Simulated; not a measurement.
# Ni2MnGa, r2SCAN with spin-orbit coupling: a self-consistent calculation at fixed positions

Program: an electronic-structure code (development build), plane waves with its own PAW datasets. The cell is a known structure type with other elements put in, then strained and with its atoms displaced. It was generated, and needn't be a real material.

## Input

Lengths are in Å, energies in eV and positions fractional. Keys for the starting density, mixing and convergence are left out.

```yaml
crystal:
  lattice:
    - [-0.04285, 3.051829, 2.931819]
    - [2.934484, 0.037801, 2.851169]
    - [3.024997, 3.061692, -0.052712]
  atoms:
    - { symbol: Ni, position: [0.229569, 0.256216, 0.262711] }
    - { symbol: Ni, position: [0.735532, 0.792093, 0.735511] }
    - { symbol: Mn, position: [0.519012, 0.483268, 0.508077] }
    - { symbol: Ga, position: [0.946466, 0.979765, 0.011134] }
kpoints:
  mp_grid: { grid: [5, 5, 5], shift: [0.0, 0.0, 0.0] }
magnetization:
  noncollinear: true
  spin_orbit: true
scf:
  occupations: { method: gaussian, width: 0.1347 }
hamiltonian:
  pseudopotentials: { kind: paw_fr }
  xc: r2scan
basis:
  ecutwfc: 500
```

## Result

- Free energy: -19376.6208 eV per cell, -4844.1552 eV per atom (its zero depends on the PAW datasets)
- Energy extrapolated to zero smearing: -19376.5688 eV per cell
- Valence electrons: 64
- k-points at the start of the run: 63
- Spin: spinor wavefunctions, with every site's spin moment under 0.01 μB

Electrons near each atom are the smooth valence density's integral over a sphere (radii in Å: Ni 1.38, Mn 1.40, Ga 1.40). The spheres may overlap, only waves up to 11 Å⁻¹ are summed, and the values aren't ionic charges.

| Atom | Electrons |
|---|---|
| Ni 1 | 17.69 |
| Ni 2 | 17.72 |
| Mn 3 | 14.51 |
| Ga 4 | 12.25 |

Long-wave Fourier components of the smooth valence density, as its integral over the cell times exp(-iG·r), in electrons:

| h k l | d, Å | Re | Im |
|---|---|---|---|
| 0 0 1 | 3.505 | -4.01 | -0.14 |
| 1 0 0 | 3.491 | -1.42 | 4.67 |
| 1 1 1 | 3.421 | -3.54 | 4.53 |
| 0 1 0 | 3.365 | 1.72 | -0.43 |
| 1 0 1 | 3.038 | -8.07 | -2.54 |
| 0 1 1 | 2.999 | -7.54 | 5.10 |
| 1 1 0 | 2.916 | -8.47 | 5.01 |
| 1 1 2 | 2.151 | 37.1 | 0.70 |
| 1 0 -1 | 2.139 | 36.5 | 4.61 |
| 1 -1 0 | 2.117 | 35.8 | 5.39 |
| 2 1 1 | 2.114 | 34.9 | 4.95 |
| 0 1 -1 | 2.093 | 35.7 | -0.74 |
| 1 2 1 | 2.045 | 34.4 | -0.15 |
| 0 1 2 | 1.835 | 0.77 | -0.27 |

A later search on this cell and these settings reached a state 629 meV per atom lower, so the state above isn't the ground state.
